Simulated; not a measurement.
# Se8Nd4Cu4, PBE: a self-consistent calculation at fixed positions

Program: an electronic-structure code (development build), plane waves with its own PAW datasets. The cell is a slab in vacuum. It was generated, and needn't be a real material.

## Input

Lengths are in Å, energies in eV and positions fractional. Keys for the starting density, mixing and convergence are left out.

```yaml
crystal:
  lattice:
    - [7.338963, 0.0, 0.0]
    - [0.149372, -6.498646, 0.0]
    - [0.0, 0.0, 17.970697]
  atoms:
    - { symbol: Se, position: [0.607012, 0.357489, 0.080173] }
    - { symbol: Se, position: [0.092717, 0.559971, 0.10409] }
    - { symbol: Se, position: [0.392637, 0.496748, 0.299363] }
    - { symbol: Se, position: [0.877382, 0.296468, 0.270997] }
    - { symbol: Nd, position: [0.079485, 0.697473, 0.258464] }
    - { symbol: Nd, position: [0.543862, 0.089646, 0.290445] }
    - { symbol: Nd, position: [0.965, 0.146699, 0.118969] }
    - { symbol: Nd, position: [0.474658, 0.767381, 0.066562] }
    - { symbol: Cu, position: [0.130675, 0.280416, 0.359219] }
    - { symbol: Cu, position: [0.676115, 0.480218, 0.216456] }
    - { symbol: Cu, position: [0.873452, 0.494753, 0.002136] }
    - { symbol: Cu, position: [0.358344, 0.343847, 0.167572] }
    - { symbol: Se, position: [0.247399, 0.919909, 0.366213] }
    - { symbol: Se, position: [0.712449, 0.870935, 0.185216] }
    - { symbol: Se, position: [0.774166, 0.785255, 0.383734] }
    - { symbol: Se, position: [0.269133, 0.019096, 0.178576] }
kpoints:
  mp_grid: { grid: [3, 3, 1], shift: [0.5, 0.0, 0.0] }
magnetization:
  spin_polarized: false
scf:
  occupations: { method: fermi_dirac }
  lower_state_search: "off"
hamiltonian:
  pseudopotentials: { kind: paw }
  xc: pbe
basis:
  ecutwfc: 420
```

## Result

- Free energy: -99582.1414 eV per cell, -6223.8838 eV per atom (its zero depends on the PAW datasets)
- Energy extrapolated to zero smearing: -99580.8918 eV per cell
- Valence electrons: 260
- k-points at the start of the run: 5
- Spin: not polarised

Electrons near each atom are the smooth valence density's integral over a sphere (radii in Å: Se 1.40, Nd 1.40, Cu 1.40). The spheres may overlap, only waves up to 11 Å⁻¹ are summed, and the values aren't ionic charges.

| Atom | Electrons |
|---|---|
| Se 1 | 15.12 |
| Se 2 | 15.10 |
| Se 3 | 15.13 |
| Se 4 | 15.34 |
| Nd 5 | 11.59 |
| Nd 6 | 11.62 |
| Nd 7 | 11.62 |
| Nd 8 | 11.52 |
| Cu 9 | 18.29 |
| Cu 10 | 18.80 |
| Cu 11 | 18.22 |
| Cu 12 | 18.75 |
| Se 13 | 15.04 |
| Se 14 | 15.21 |
| Se 15 | 14.77 |
| Se 16 | 15.36 |

Long-wave Fourier components of the smooth valence density, as the integral over the cell of the density times exp(-iG·r), in electrons:

| h k l | d, Å | Re | Im |
|---|---|---|---|
| 0 0 1 | 17.971 | 48.5 | -190 |
| 0 0 2 | 8.985 | -60.6 | -27.8 |
| 1 0 0 | 7.337 | 1.53 | 1.93 |
| 1 0 1 | 6.793 | -12.7 | 25.8 |
| 1 0 -1 | 6.793 | 3.87 | 11.3 |
| 0 1 0 | 6.499 | -35.6 | -18.1 |
| 0 1 1 | 6.111 | -53.2 | 5.94 |
| 0 1 -1 | 6.111 | -16.3 | -23.1 |
| 0 0 3 | 5.990 | 15.8 | -12.5 |
| 1 0 2 | 5.683 | 25.1 | 29.8 |
| 1 0 -2 | 5.683 | 6.42 | -5.40 |
| 0 1 2 | 5.266 | -19.0 | 34.4 |
| 0 1 -2 | 5.266 | 1.89 | -0.62 |
| 1 1 0 | 4.921 | -17.2 | -20.9 |

This state isn't known to be the ground state. Spin polarisation was switched off, and a magnetic state may lie much lower.
